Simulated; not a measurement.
# Mn2Tl4Rb4, PBE with spin-orbit coupling: a self-consistent calculation at fixed positions

Program: an electronic-structure code (development build), plane waves with its own PAW datasets. The cell is a known structure type with other elements put in, then strained and with its atoms displaced. It was generated, and needn't be a real material.

## Input

Lengths are in Å, energies in eV and positions fractional. Keys for the starting density, mixing and convergence are left out.

```yaml
crystal:
  lattice:
    - [0.002771, 0.016589, 6.472478]
    - [7.25951, 0.004024, 0.003108]
    - [3.632037, 6.625859, -3.217723]
  atoms:
    - { symbol: Mn, position: [0.246298, 0.002766, 0.997146] }
    - { symbol: Mn, position: [0.752502, 0.006788, 0.997558] }
    - { symbol: Tl, position: [0.897609, 0.306342, 0.787189] }
    - { symbol: Tl, position: [0.096686, 0.696369, 0.197409] }
    - { symbol: Tl, position: [0.597545, 0.092091, 0.208421] }
    - { symbol: Tl, position: [0.402538, 0.918703, 0.785495] }
    - { symbol: Rb, position: [0.156071, 0.19845, 0.303172] }
    - { symbol: Rb, position: [0.849002, 0.806173, 0.706424] }
    - { symbol: Rb, position: [0.35525, 0.495835, 0.700625] }
    - { symbol: Rb, position: [0.648661, 0.504779, 0.295405] }
kpoints:
  mp_grid: { grid: [3, 3, 3], shift: [0.0, 0.0, 0.0] }
magnetization:
  noncollinear: true
  spin_orbit: true
scf:
  occupations: { method: fermi_dirac }
hamiltonian:
  pseudopotentials: { kind: paw_fr }
  xc: pbe
basis:
  ecutwfc: 420
```

## Result

- Free energy: -66782.9102 eV per cell, -6678.2910 eV per atom (its zero depends on the PAW datasets)
- Energy extrapolated to zero smearing: -66782.6430 eV per cell
- Valence electrons: 118
- k-points at the start of the run: 14
- Spin: spinor wavefunctions, with every site's spin moment under 0.01 μB

Electrons near each atom are the smooth valence density's integral over a sphere (radii in Å: Mn 1.40, Tl 1.40, Rb 1.40). The spheres may overlap, only waves up to 11 Å⁻¹ are summed, and the values aren't ionic charges.

| Atom | Electrons |
|---|---|
| Mn 1 | 14.45 |
| Mn 2 | 14.46 |
| Tl 3 | 11.51 |
| Tl 4 | 11.50 |
| Tl 5 | 11.50 |
| Tl 6 | 11.50 |
| Rb 7 | 7.51 |
| Rb 8 | 7.51 |
| Rb 9 | 7.50 |
| Rb 10 | 7.51 |

Long-wave Fourier components of the smooth valence density, as its integral over the cell times exp(-iG·r), in electrons:

| h k l | d, Å | Re | Im |
|---|---|---|---|
| 0 0 1 | 6.632 | 30.6 | 0.94 |
| 0 1 1 | 6.371 | 29.0 | 1.15 |
| 0 1 0 | 6.365 | 29.3 | -1.45 |
| 1 0 0 | 5.829 | -0.12 | 0.30 |
| 1 0 -1 | 5.805 | 1.63 | 0.11 |
| 1 1 0 | 4.833 | -1.75 | 0.42 |
| 1 -1 -1 | 4.829 | 0.55 | -0.58 |
| 1 1 1 | 3.914 | 15.4 | 1.22 |
| 1 -1 0 | 3.910 | -14.5 | -1.05 |
| 1 -1 -2 | 3.898 | 15.2 | -1.35 |
| 1 1 -1 | 3.897 | -14.4 | 1.29 |
| 0 1 2 | 3.778 | 31.4 | 1.20 |
| 0 1 -1 | 3.774 | 29.9 | -0.69 |
| 1 0 1 | 3.660 | 0.75 | 0.20 |

A later search on this cell and these settings reached a state 188 meV per atom lower, so the state above isn't the ground state.
